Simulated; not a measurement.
# LaBAl2Ru2CsFe2Sb2, r2SCAN +U: a self-consistent calculation at fixed positions

Program: an electronic-structure code (development build), plane waves with its own PAW datasets. The cell is a stack of two films. It was generated, and needn't be a real material.

## Input

Lengths are in Å, energies in eV and positions fractional. Keys for the starting density, mixing and convergence are left out.

```yaml
crystal:
  lattice:
    - [4.092695, -0.041802, -0.003409]
    - [0.041802, -4.167025, 0.005303]
    - [-0.011474, -0.017849, 14.080849]
  atoms:
    - { symbol: La, position: [0.374367, 0.070898, 0.067336] }
    - { symbol: B, position: [0.376718, 0.132378, 0.2589] }
    - { symbol: Al, position: [0.912396, 0.641383, 0.367996] }
    - { symbol: Al, position: [0.928093, 0.611945, 0.148413] }
    - { symbol: Ru, position: [0.882116, 0.135963, 0.255354], spin: 2.0 }
    - { symbol: Ru, position: [0.434173, 0.560477, 0.246011], spin: -2.0 }
    - { symbol: Cs, position: [0.343016, 0.860117, 0.782393] }
    - { symbol: Fe, position: [0.394374, 0.396574, 0.514117], spin: 4.0 }
    - { symbol: Fe, position: [0.841304, 0.929929, 0.507027], spin: -4.0 }
    - { symbol: Sb, position: [0.834353, 0.426491, 0.881206] }
    - { symbol: Sb, position: [0.822227, 0.341182, 0.645623] }
kpoints:
  mp_grid: { grid: [5, 4, 2], shift: [0.5, 0.5, 0.0] }
magnetization:
  spin_polarized: true
scf:
  occupations: { method: fermi_dirac }
hamiltonian:
  pseudopotentials: { kind: paw }
  xc: r2scan
  hubbard:
    projectors: all-electron-ortho-atomic
    sites: [{ species: Fe, l: d, u_eff: 5.31 }]
basis:
  ecutwfc: 500
```

## Result

- Free energy: -46933.7157 eV per cell, -4266.7014 eV per atom (its zero depends on the PAW datasets)
- Energy extrapolated to zero smearing: -46933.6129 eV per cell
- Valence electrons: 123
- k-points at the start of the run: 20
- Spin: collinear
- Total spin moment of the cell: about 0.1 μB

Electrons near each atom are the smooth valence density's integral over a sphere (radii in Å: La 1.40, B 1.15, Al 1.40, Ru 1.40, Cs 1.40, Fe 1.40, Sb 1.40). The spheres may overlap, only waves up to 11 Å⁻¹ are summed, and the values aren't ionic charges. The spin moments are the program's own, from other spheres that don't overlap.

| Atom | Electrons | Spin moment, μB |
|---|---|---|
| La 1 | 8.23 | 0.00 |
| B 2 | 3.50 | 0.00 |
| Al 3 | 2.19 | 0.01 |
| Al 4 | 2.48 | 0.00 |
| Ru 5 | 15.61 | 0.02 |
| Ru 6 | 15.72 | -0.02 |
| Cs 7 | 6.82 | 0.00 |
| Fe 8 | 15.16 | 3.02 |
| Fe 9 | 15.32 | -2.83 |
| Sb 10 | 13.11 | -0.04 |
| Sb 11 | 13.20 | 0.00 |

Long-wave Fourier components of the smooth valence density, as its integral over the cell times exp(-iG·r), in electrons:

| h k l | d, Å | Re | Im |
|---|---|---|---|
| 0 0 1 | 14.081 | -18.8 | -10.8 |
| 0 0 2 | 7.040 | -6.08 | -6.72 |
| 0 0 3 | 4.694 | -24.1 | 34.6 |
| 0 1 0 | 4.166 | -9.62 | -19.9 |
| 1 0 0 | 4.092 | -1.06 | 17.2 |
| 0 1 1 | 3.998 | 1.36 | -4.73 |
| 0 1 -1 | 3.992 | -1.95 | 10.8 |
| 1 0 -1 | 3.931 | 8.52 | -14.9 |
| 1 0 1 | 3.928 | -9.44 | 1.05 |
| 0 1 2 | 3.590 | -1.71 | -3.53 |
| 0 1 -2 | 3.582 | 11.7 | 4.88 |
| 1 0 -2 | 3.541 | 1.39 | -4.71 |
| 1 0 2 | 3.535 | -3.57 | 4.66 |
| 0 0 4 | 3.520 | 29.0 | -8.03 |

This state isn't known to be the ground state.
